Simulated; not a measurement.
# Pb4Nd4S4, r2SCAN: a self-consistent calculation at fixed positions

Program: an electronic-structure code (development build), plane waves with its own PAW datasets. The cell is a known structure type with other elements put in, then strained and with its atoms displaced. It was generated, and needn't be a real material.

## Input

Lengths are in Å, energies in eV and positions fractional. Keys for the starting density, mixing and convergence are left out.

```yaml
crystal:
  lattice:
    - [7.024412, 0.083508, -0.055571]
    - [-1.045795, 7.046164, -0.096994]
    - [-0.056452, -0.109495, 7.137654]
  atoms:
    - { symbol: Pb, position: [0.091021, 0.289836, 0.117384] }
    - { symbol: Pb, position: [0.914911, 0.205493, 0.611754] }
    - { symbol: Pb, position: [0.916969, 0.706704, 0.879057] }
    - { symbol: Pb, position: [0.089969, 0.789544, 0.379046] }
    - { symbol: Nd, position: [0.319558, 0.21262, 0.461879] }
    - { symbol: Nd, position: [0.687389, 0.296136, 0.957313] }
    - { symbol: Nd, position: [0.681187, 0.794214, 0.533539] }
    - { symbol: Nd, position: [0.315948, 0.706716, 0.033698] }
    - { symbol: S, position: [0.561228, 0.003416, 0.236379] }
    - { symbol: S, position: [0.450247, 0.494155, 0.734662] }
    - { symbol: S, position: [0.429113, 0.996207, 0.747894] }
    - { symbol: S, position: [0.560014, 0.502317, 0.257688] }
kpoints:
  mp_grid: { grid: [3, 3, 3], shift: [0.0, 0.5, 0.0] }
magnetization:
  spin_polarized: false
scf:
  occupations: { method: fermi_dirac, width: 0.0141 }
  lower_state_search: standard
hamiltonian:
  pseudopotentials: { kind: paw }
  xc: r2scan
basis:
  ecutwfc: 500
```

## Result

- Free energy: -80688.3621 eV per cell, -6724.0302 eV per atom (its zero depends on the PAW datasets)
- Energy extrapolated to zero smearing: -80688.3386 eV per cell
- Valence electrons: 136
- k-points at the start of the run: 14
- Spin: not polarised

Electrons near each atom are the smooth valence density's integral over a sphere (radii in Å: Pb 1.40, Nd 1.40, S 1.32). The spheres may overlap, only waves up to 11 Å⁻¹ are summed, and the values aren't ionic charges.

| Atom | Electrons |
|---|---|
| Pb 1 | 12.06 |
| Pb 2 | 12.06 |
| Pb 3 | 12.07 |
| Pb 4 | 12.04 |
| Nd 5 | 11.55 |
| Nd 6 | 11.53 |
| Nd 7 | 11.53 |
| Nd 8 | 11.53 |
| S 9 | 5.34 |
| S 10 | 5.37 |
| S 11 | 5.34 |
| S 12 | 5.35 |

Long-wave Fourier components of the smooth valence density, as its integral over the cell times exp(-iG·r), in electrons:

| h k l | d, Å | Re | Im |
|---|---|---|---|
| 0 0 1 | 7.135 | -0.76 | -0.01 |
| 0 1 0 | 7.056 | -0.48 | -0.15 |
| 1 0 0 | 6.960 | 3.24 | -0.70 |
| 1 -1 0 | 5.329 | 0.15 | -0.34 |
| 0 1 -1 | 5.094 | -18.1 | 0.63 |
| 1 0 -1 | 5.032 | 18.0 | -0.38 |
| 0 1 1 | 4.943 | -17.8 | 0.14 |
| 1 0 1 | 4.933 | -16.3 | -0.29 |
| 1 1 0 | 4.650 | 0.45 | -0.12 |
| 1 -1 1 | 4.285 | -19.3 | -0.98 |
| 1 -1 -1 | 4.254 | -21.2 | -0.23 |
| 1 1 -1 | 3.956 | 11.8 | -0.90 |
| 1 1 1 | 3.838 | 12.3 | 0.22 |
| 0 0 2 | 3.567 | 17.5 | 0.31 |

This state isn't known to be the ground state.
